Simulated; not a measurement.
# NaBa2ReO6, HSE06: a self-consistent calculation at fixed positions

Program: an electronic-structure code (development build), plane waves with its own PAW datasets. The cell is strained, with displaced atoms. It was generated, and needn't be a real material.

## Input

Lengths are in Å, energies in eV and positions fractional. Keys for the starting density, mixing and convergence are left out.

```yaml
crystal:
  lattice:
    - [0.024726, 4.084008, 4.053043]
    - [4.14838, 0.013564, 4.064205]
    - [4.122339, 4.069128, 0.039606]
  atoms:
    - { symbol: Na, position: [0.471712, 0.527888, 0.483351] }
    - { symbol: Ba, position: [0.235943, 0.259542, 0.27114] }
    - { symbol: Ba, position: [0.761963, 0.754555, 0.748734] }
    - { symbol: Re, position: [0.966664, 0.987797, 0.002704] }
    - { symbol: O, position: [0.741563, 0.26941, 0.224938] }
    - { symbol: O, position: [0.235256, 0.790155, 0.229852] }
    - { symbol: O, position: [0.225828, 0.755618, 0.756969] }
    - { symbol: O, position: [0.7838, 0.211702, 0.770661] }
    - { symbol: O, position: [0.241056, 0.223478, 0.761891] }
    - { symbol: O, position: [0.787929, 0.757727, 0.232209] }
kpoints:
  mp_grid: { grid: [2, 2, 2], shift: [0, 0, 0] }
magnetization:
  spin_polarized: false
scf:
  occupations: { method: fermi_dirac }
hamiltonian:
  pseudopotentials: { kind: paw }
  xc: hse06
basis:
  ecutwfc: 420
```

## Result

The hybrid ran on the mesh above. Its free energy and density were then corrected to a 4×4×4 mesh, by adding the change that a PBE run showed between the two meshes.

- Free energy: -27672.8208 eV per cell, -2767.2821 eV per atom (its zero depends on the PAW datasets)
- Valence electrons: 80
- k-points at the start of the run: 8
- Spin: not polarised

Electrons near each atom are the smooth valence density's integral over a sphere (radii in Å: Na 1.40, Ba 1.40, Re 1.40, O 0.95). The spheres may overlap, only waves up to 11 Å⁻¹ are summed, and the values aren't ionic charges.

| Atom | Electrons |
|---|---|
| Na 1 | 9.05 |
| Ba 2 | 7.39 |
| Ba 3 | 7.39 |
| Re 4 | 15.28 |
| O 5 | 5.66 |
| O 6 | 5.70 |
| O 7 | 5.72 |
| O 8 | 5.90 |
| O 9 | 5.68 |
| O 10 | 5.96 |

Long-wave Fourier components of the smooth valence density, as its integral over the cell times exp(-iG·r), in electrons:

| h k l | d, Å | Re | Im |
|---|---|---|---|
| 1 1 1 | 4.737 | 5.21 | 1.64 |
| 0 1 0 | 4.716 | 6.55 | 2.20 |
| 1 0 0 | 4.699 | 7.94 | 0.40 |
| 0 0 1 | 4.676 | 5.95 | -0.84 |
| 0 1 1 | 4.123 | 17.3 | 2.21 |
| 1 0 1 | 4.070 | 17.3 | 6.14 |
| 1 1 0 | 4.038 | 17.3 | 3.14 |
| 1 2 1 | 2.903 | 11.3 | 0.15 |
| 1 -1 0 | 2.897 | 12.0 | 1.12 |
| 1 1 2 | 2.896 | 11.5 | 1.71 |
| 2 1 1 | 2.877 | 11.1 | 8.34 |
| 1 0 -1 | 2.867 | 11.6 | 2.64 |
| 0 1 -1 | 2.857 | 11.9 | -2.49 |
| 1 2 2 | 2.488 | -0.37 | 2.03 |

This state isn't known to be the ground state.
